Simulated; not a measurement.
# TiSr7S8, r2SCAN +U: a self-consistent calculation at fixed positions

Program: an electronic-structure code (development build), plane waves with its own PAW datasets. The cell is a crystal's, with a point defect. It was generated, and needn't be a real material.

## Input

Lengths are in Å, energies in eV and positions fractional. Keys for the starting density, mixing and convergence are left out.

```yaml
crystal:
  lattice:
    - [0.0, 5.96325869, 5.96325869]
    - [5.96325869, 0.0, 5.96325869]
    - [5.96325869, 5.96325869, 0.0]
  atoms:
    - { symbol: Ti, position: [0.0, 0.0, 0.0] }
    - { symbol: Sr, position: [0.0, 0.0, 0.5] }
    - { symbol: Sr, position: [0.0, 0.5, 0.0] }
    - { symbol: Sr, position: [0.0, 0.5, 0.5] }
    - { symbol: Sr, position: [0.5, 0.0, 0.0] }
    - { symbol: Sr, position: [0.5, 0.0, 0.5] }
    - { symbol: Sr, position: [0.5, 0.5, 0.0] }
    - { symbol: Sr, position: [0.5, 0.5, 0.5] }
    - { symbol: S, position: [0.25, 0.25, 0.25] }
    - { symbol: S, position: [0.25, 0.25, 0.75] }
    - { symbol: S, position: [0.25, 0.75, 0.25] }
    - { symbol: S, position: [0.25, 0.75, 0.75] }
    - { symbol: S, position: [0.75, 0.25, 0.25] }
    - { symbol: S, position: [0.75, 0.25, 0.75] }
    - { symbol: S, position: [0.75, 0.75, 0.25] }
    - { symbol: S, position: [0.75, 0.75, 0.75] }
kpoints:
  mp_grid: { grid: [3, 3, 3], shift: [0.0, 0.0, 0.0] }
magnetization:
  spin_polarized: true
  initial_magnetization: 1.0
scf:
  occupations: { method: fermi_dirac }
hamiltonian:
  pseudopotentials: { kind: paw }
  xc: r2scan
  hubbard:
    projectors: all-electron-ortho-atomic
    sites: [{ species: Ti, l: d, u_eff: 3.29 }]
basis:
  ecutwfc: 500
total_charge: 1
```

## Result

- Free energy: -34677.7273 eV per cell, -2167.3580 eV per atom (its zero depends on the PAW datasets)
- Energy extrapolated to zero smearing: -34677.7091 eV per cell
- Valence electrons: 129
- k-points at the start of the run: 14 (the crystal's symmetry wasn't imposed)
- Spin: collinear
- Total spin moment of the cell: about 1.0 μB

Electrons near each atom are the smooth valence density's integral over a sphere (radii in Å: Ti 1.40, Sr 1.40, S 1.32). The spheres may overlap, only waves up to 11 Å⁻¹ are summed, and the values aren't ionic charges. The spin moments are the program's own, from other spheres that don't overlap.

| Atom | Electrons | Spin moment, μB |
|---|---|---|
| Ti 1 | 10.06 | 1.33 |
| Sr 2 | 8.02 | 0.00 |
| Sr 3 | 8.02 | 0.00 |
| Sr 4 | 8.02 | 0.00 |
| Sr 5 | 8.02 | 0.00 |
| Sr 6 | 8.02 | 0.00 |
| Sr 7 | 8.02 | 0.00 |
| Sr 8 | 8.01 | -0.01 |
| S 9 | 5.39 | 0.00 |
| S 10 | 5.35 | -0.04 |
| S 11 | 5.35 | -0.04 |
| S 12 | 5.33 | -0.11 |
| S 13 | 5.33 | -0.11 |
| S 14 | 5.35 | -0.04 |
| S 15 | 5.35 | -0.04 |
| S 16 | 5.39 | 0.00 |

Eigenvalues of the Hubbard occupation matrices (spin up; spin down):

- Ti 1 3d: 0.05 0.05 0.17 0.54 1.00; 0.03 0.04 0.04 0.12 0.13

Long-wave Fourier components of the smooth valence density, as its integral over the cell times exp(-iG·r), in electrons:

| h k l | d, Å | Re | Im |
|---|---|---|---|
| 0 0 1 | 6.886 | 2.22 | 0.00 |
| 0 1 0 | 6.886 | 2.22 | 0.00 |
| 1 0 0 | 6.886 | 2.22 | 0.00 |
| 1 1 1 | 6.886 | 2.22 | 0.00 |
| 0 1 1 | 5.963 | 2.13 | 0.00 |
| 1 0 1 | 5.963 | 1.97 | 0.00 |
| 1 1 0 | 5.963 | 1.97 | 0.00 |
| 0 1 -1 | 4.217 | 2.29 | 0.00 |
| 1 0 -1 | 4.217 | 2.39 | 0.00 |
| 1 1 2 | 4.217 | 2.39 | 0.00 |
| 1 2 1 | 4.217 | 2.39 | 0.00 |
| 1 -1 0 | 4.217 | 2.39 | 0.00 |
| 2 1 1 | 4.217 | 2.29 | 0.00 |
| 0 1 2 | 3.596 | 2.45 | 0.00 |

This state isn't known to be the ground state.
